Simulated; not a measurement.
# LuOs, PBE: a self-consistent calculation at fixed positions

Program: an electronic-structure code (development build), plane waves with its own PAW datasets. The system is an isolated atom, molecule or cluster in a periodic box.

## Input

Lengths are in Å, energies in eV and positions fractional. Keys for the starting density, mixing and convergence are left out.

```yaml
crystal:
  lattice:
    - [14.792598, 0.0, 0.0]
    - [0.0, 14.792598, 0.0]
    - [0.0, 0.0, 14.792598]
  atoms:
    - { symbol: Lu, position: [0.5, 0.5, 0.330996551], spin: 1.0 }
    - { symbol: Os, position: [0.5, 0.5, 0.669003449], spin: 4.0 }
kpoints:
  mp_grid: { grid: [1, 1, 1], shift: [0.0, 0.0, 0.0] }
magnetization:
  spin_polarized: true
scf:
  occupations: { method: fermi_dirac, width: 0.086 }
hamiltonian:
  pseudopotentials: { kind: paw }
  xc: pbe
basis:
  ecutwfc: 420
```

## Result

- Free energy: -26105.1776 eV per cell, -13052.5888 eV per atom (its zero depends on the PAW datasets)
- Energy extrapolated to zero smearing: -26105.0758 eV per cell
- Valence electrons: 41
- k-points at the start of the run: 1
- Spin: collinear
- Total spin moment of the cell: about 3.0 μB

Electrons near each atom are the smooth valence density's integral over a sphere (radii in Å: Lu 1.40, Os 1.40). The spheres may overlap, only waves up to 11 Å⁻¹ are summed, and the values aren't ionic charges. The spin moments are the program's own, from other spheres that don't overlap.

| Atom | Electrons | Spin moment, μB |
|---|---|---|
| Lu 1 | 22.59 | -0.54 |
| Os 2 | 14.12 | 3.63 |

Long-wave Fourier components of the smooth valence density, as its integral over the cell times exp(-iG·r), in electrons:

| h k l | d, Å | Re | Im |
|---|---|---|---|
| 0 0 1 | 14.793 | -19.5 | -7.31 |
| 0 1 0 | 14.793 | -40.0 | 0.00 |
| 1 0 0 | 14.793 | -40.0 | 0.00 |
| 0 1 1 | 10.460 | 19.1 | 7.29 |
| 0 1 -1 | 10.460 | 19.1 | -7.29 |
| 1 0 1 | 10.460 | 19.1 | 7.29 |
| 1 0 -1 | 10.460 | 19.1 | -7.29 |
| 1 1 0 | 10.460 | 39.0 | 0.00 |
| 1 -1 0 | 10.460 | 39.0 | 0.00 |
| 1 1 1 | 8.540 | -18.6 | -7.27 |
| 1 1 -1 | 8.540 | -18.6 | 7.27 |
| 1 -1 1 | 8.540 | -18.6 | -7.27 |
| 1 -1 -1 | 8.540 | -18.6 | 7.27 |
| 0 0 2 | 7.396 | -19.6 | 7.00 |

This state isn't known to be the ground state.
